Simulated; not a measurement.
# Co4Bi4Dy4, PBE: a self-consistent calculation at fixed positions

Program: an electronic-structure code (development build), plane waves with its own PAW datasets. The cell is a known structure type with other elements put in, then strained and with its atoms displaced. It was generated, and needn't be a real material.

## Input

Lengths are in Å, energies in eV and positions fractional. Keys for the starting density, mixing and convergence are left out.

```yaml
crystal:
  lattice:
    - [7.547029, 0.099436, 0.097554]
    - [0.063169, 4.734663, 0.035878]
    - [0.101889, 0.058987, 7.736024]
  atoms:
    - { symbol: Co, position: [0.167004, 0.242994, 0.562852] }
    - { symbol: Co, position: [0.335709, 0.749789, 0.065583] }
    - { symbol: Co, position: [0.661675, 0.259413, 0.936558] }
    - { symbol: Co, position: [0.831472, 0.759348, 0.433141] }
    - { symbol: Bi, position: [0.829817, 0.260108, 0.570911] }
    - { symbol: Bi, position: [0.671575, 0.750697, 0.074983] }
    - { symbol: Bi, position: [0.328012, 0.24753, 0.92068] }
    - { symbol: Bi, position: [0.170972, 0.739021, 0.430684] }
    - { symbol: Dy, position: [0.032948, 0.250838, 0.207318] }
    - { symbol: Dy, position: [0.473711, 0.761294, 0.702543] }
    - { symbol: Dy, position: [0.525966, 0.253046, 0.290601] }
    - { symbol: Dy, position: [0.972456, 0.762324, 0.790669] }
kpoints:
  mp_grid: { grid: [3, 4, 3], shift: [0.0, 0.0, 0.5] }
magnetization:
  spin_polarized: false
scf:
  occupations: { method: fermi_dirac }
  lower_state_search: "off"
hamiltonian:
  pseudopotentials: { kind: paw }
  xc: pbe
basis:
  ecutwfc: 420
```

## Result

- Free energy: -112500.0585 eV per cell, -9375.0049 eV per atom (its zero depends on the PAW datasets)
- Energy extrapolated to zero smearing: -112498.3807 eV per cell
- Valence electrons: 208
- k-points at the start of the run: 19
- Spin: not polarised

Electrons near each atom are the smooth valence density's integral over a sphere (radii in Å: Co 1.39, Bi 1.40, Dy 1.40). The spheres may overlap, only waves up to 11 Å⁻¹ are summed, and the values aren't ionic charges.

| Atom | Electrons |
|---|---|
| Co 1 | 16.67 |
| Co 2 | 16.61 |
| Co 3 | 16.63 |
| Co 4 | 16.63 |
| Bi 5 | 13.13 |
| Bi 6 | 13.14 |
| Bi 7 | 13.13 |
| Bi 8 | 13.15 |
| Dy 9 | 17.89 |
| Dy 10 | 17.88 |
| Dy 11 | 17.89 |
| Dy 12 | 17.89 |

Long-wave Fourier components of the smooth valence density, as its integral over the cell times exp(-iG·r), in electrons:

| h k l | d, Å | Re | Im |
|---|---|---|---|
| 0 0 1 | 7.733 | -1.03 | -0.29 |
| 1 0 0 | 7.543 | -0.83 | -0.76 |
| 1 0 1 | 5.471 | -31.4 | 0.35 |
| 1 0 -1 | 5.332 | -31.7 | -0.05 |
| 0 1 0 | 4.733 | 1.38 | -0.08 |
| 0 1 1 | 4.064 | -17.9 | 1.55 |
| 1 1 0 | 4.057 | -0.57 | -0.49 |
| 0 1 -1 | 4.011 | 16.4 | -2.78 |
| 1 -1 0 | 3.963 | 2.04 | -0.66 |
| 0 0 2 | 3.867 | 12.0 | -1.01 |
| 2 0 0 | 3.772 | 5.89 | -1.19 |
| 1 1 1 | 3.633 | 12.6 | 0.37 |
| 1 1 -1 | 3.554 | 11.3 | -0.47 |
| 1 -1 1 | 3.528 | -8.94 | -1.92 |

This state isn't known to be the ground state.
